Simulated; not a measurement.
# Au4Rb4Se4, a composed functional: a self-consistent calculation at fixed positions

Program: an electronic-structure code (development build), plane waves with its own PAW datasets. The cell is a slab in vacuum. It was generated, and needn't be a real material.

## Input

Lengths are in Å, energies in eV and positions fractional. Keys for the starting density, mixing and convergence are left out.

```yaml
crystal:
  lattice:
    - [8.118118, 0.0, 0.0]
    - [-4.208768, -7.558831, 0.0]
    - [0.0, 0.0, 22.28933159]
  atoms:
    - { symbol: Au, position: [0.84576, 0.094949, 0.41664823] }
    - { symbol: Au, position: [0.393252, 0.274276, 0.55041348] }
    - { symbol: Au, position: [0.614264, 0.654882, 0.47868529] }
    - { symbol: Au, position: [0.21821, 0.881447, 0.61865164] }
    - { symbol: Rb, position: [0.103642, 0.865343, 0.45133254] }
    - { symbol: Rb, position: [0.708599, 0.064539, 0.58745671] }
    - { symbol: Rb, position: [0.595307, 0.300285, 0.39894528] }
    - { symbol: Rb, position: [0.163975, 0.468597, 0.51453338] }
    - { symbol: Se, position: [0.55686, 0.89811, 0.45246498] }
    - { symbol: Se, position: [0.114048, 0.066103, 0.59270678] }
    - { symbol: Se, position: [0.175201, 0.289855, 0.38134836] }
    - { symbol: Se, position: [0.73802, 0.464758, 0.51881706] }
kpoints:
  mp_grid: { grid: [3, 3, 1], shift: [0.0, 0.0, 0.0] }
magnetization:
  spin_polarized: false
scf:
  occupations: { method: fermi_dirac }
  lower_state_search: "off"
hamiltonian:
  pseudopotentials: { kind: paw }
  xc: { exchange: b88, correlation: lda }
efield:
  axis: 3
  dipole_correction: true
  amplitude: -0.254
basis:
  ecutwfc: 420
```

## Result

- Free energy: -88504.6122 eV per cell, -7375.3843 eV per atom (its zero depends on the PAW datasets)
- Energy extrapolated to zero smearing: -88504.5091 eV per cell
- Valence electrons: 176
- k-points at the start of the run: 5
- Spin: not polarised

Electrons near each atom are the smooth valence density's integral over a sphere (radii in Å: Au 1.40, Rb 1.40, Se 1.40). The spheres may overlap, only waves up to 11 Å⁻¹ are summed, and the values aren't ionic charges.

| Atom | Electrons |
|---|---|
| Au 1 | 17.99 |
| Au 2 | 17.95 |
| Au 3 | 17.91 |
| Au 4 | 17.92 |
| Rb 5 | 7.46 |
| Rb 6 | 7.47 |
| Rb 7 | 7.50 |
| Rb 8 | 7.49 |
| Se 9 | 15.32 |
| Se 10 | 15.45 |
| Se 11 | 14.95 |
| Se 12 | 15.14 |

Long-wave Fourier components of the smooth valence density, as the integral over the cell of the density times exp(-iG·r), in electrons:

| h k l | d, Å | Re | Im |
|---|---|---|---|
| 0 0 1 | 22.289 | -154 | -0.54 |
| 0 0 2 | 11.145 | 99.5 | 1.71 |
| 0 1 0 | 7.559 | 24.4 | -21.9 |
| 0 0 3 | 7.430 | -35.9 | -3.55 |
| 1 -1 0 | 7.211 | 27.3 | -3.36 |
| 0 1 1 | 7.158 | -26.7 | 26.2 |
| 0 1 -1 | 7.158 | -6.58 | 7.21 |
| 1 0 0 | 7.093 | -8.76 | -4.77 |
| 1 -1 1 | 6.861 | 2.75 | -0.94 |
| 1 -1 -1 | 6.861 | -52.3 | 6.34 |
| 1 0 1 | 6.759 | 29.4 | 0.14 |
| 1 0 -1 | 6.759 | -5.45 | -3.26 |
| 0 1 2 | 6.256 | 6.76 | -14.7 |
| 0 1 -2 | 6.256 | -13.1 | 7.65 |

This state isn't known to be the ground state.
